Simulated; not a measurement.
# NiCoP2Tm, a composed functional: a self-consistent calculation at fixed positions

Program: an electronic-structure code (development build), plane waves with its own PAW datasets. The cell is a crystal's, with a point defect. It was generated, and needn't be a real material.

## Input

Lengths are in Å, energies in eV and positions fractional. Keys for the starting density, mixing and convergence are left out.

```yaml
crystal:
  lattice:
    - [-0.006838, 3.817139, 0.001762]
    - [3.832704, -0.006838, 0.002009]
    - [1.910487, 1.903005, -4.682344]
  atoms:
    - { symbol: Ni, position: [0.706552, 0.272589, 0.492912] }
    - { symbol: Co, position: [0.244791, 0.762068, 0.544904] }
    - { symbol: P, position: [0.428487, 0.448, 0.247221] }
    - { symbol: P, position: [0.664252, 0.644926, 0.726335] }
    - { symbol: Tm, position: [0.992751, 0.020144, 0.992562] }
kpoints:
  mp_grid: { grid: [5, 5, 4], shift: [0.5, 0.0, 0.5] }
magnetization:
  spin_polarized: false
scf:
  occupations: { method: gaussian, width: 0.0125 }
  lower_state_search: "off"
hamiltonian:
  pseudopotentials: { kind: paw }
  xc: { exchange: rpbe, correlation: pbe }
basis:
  ecutwfc: 420
```

## Result

- Free energy: -25419.8367 eV per cell, -5083.9673 eV per atom (its zero depends on the PAW datasets)
- Energy extrapolated to zero smearing: -25419.8360 eV per cell
- Valence electrons: 68
- k-points at the start of the run: 50
- Spin: not polarised

Electrons near each atom are the smooth valence density's integral over a sphere (radii in Å: Ni 1.38, Co 1.39, P 1.39, Tm 1.40). The spheres may overlap, only waves up to 11 Å⁻¹ are summed, and the values aren't ionic charges.

| Atom | Electrons |
|---|---|
| Ni 1 | 18.52 |
| Co 2 | 17.49 |
| P 3 | 5.38 |
| P 4 | 5.45 |
| Tm 5 | 21.05 |

Long-wave Fourier components of the smooth valence density, as its integral over the cell times exp(-iG·r), in electrons:

| h k l | d, Å | Re | Im |
|---|---|---|---|
| 0 0 1 | 4.684 | -11.4 | 4.31 |
| 0 1 0 | 3.549 | 12.3 | -1.90 |
| 0 1 1 | 3.546 | 11.4 | 0.95 |
| 1 0 0 | 3.536 | 10.3 | 2.26 |
| 1 0 1 | 3.534 | 22.2 | 1.58 |
| 1 -1 0 | 2.709 | -6.42 | -4.02 |
| 1 1 1 | 2.700 | -7.01 | -0.26 |
| 0 1 -1 | 2.422 | 19.2 | -1.80 |
| 0 1 2 | 2.420 | 21.4 | -3.83 |
| 1 0 -1 | 2.418 | 14.2 | -1.75 |
| 1 0 2 | 2.416 | 5.13 | 3.41 |
| 1 -1 1 | 2.345 | 34.4 | 6.30 |
| 1 -1 -1 | 2.345 | 34.0 | 10.2 |
| 0 0 2 | 2.342 | 32.4 | -3.84 |

This state isn't known to be the ground state.
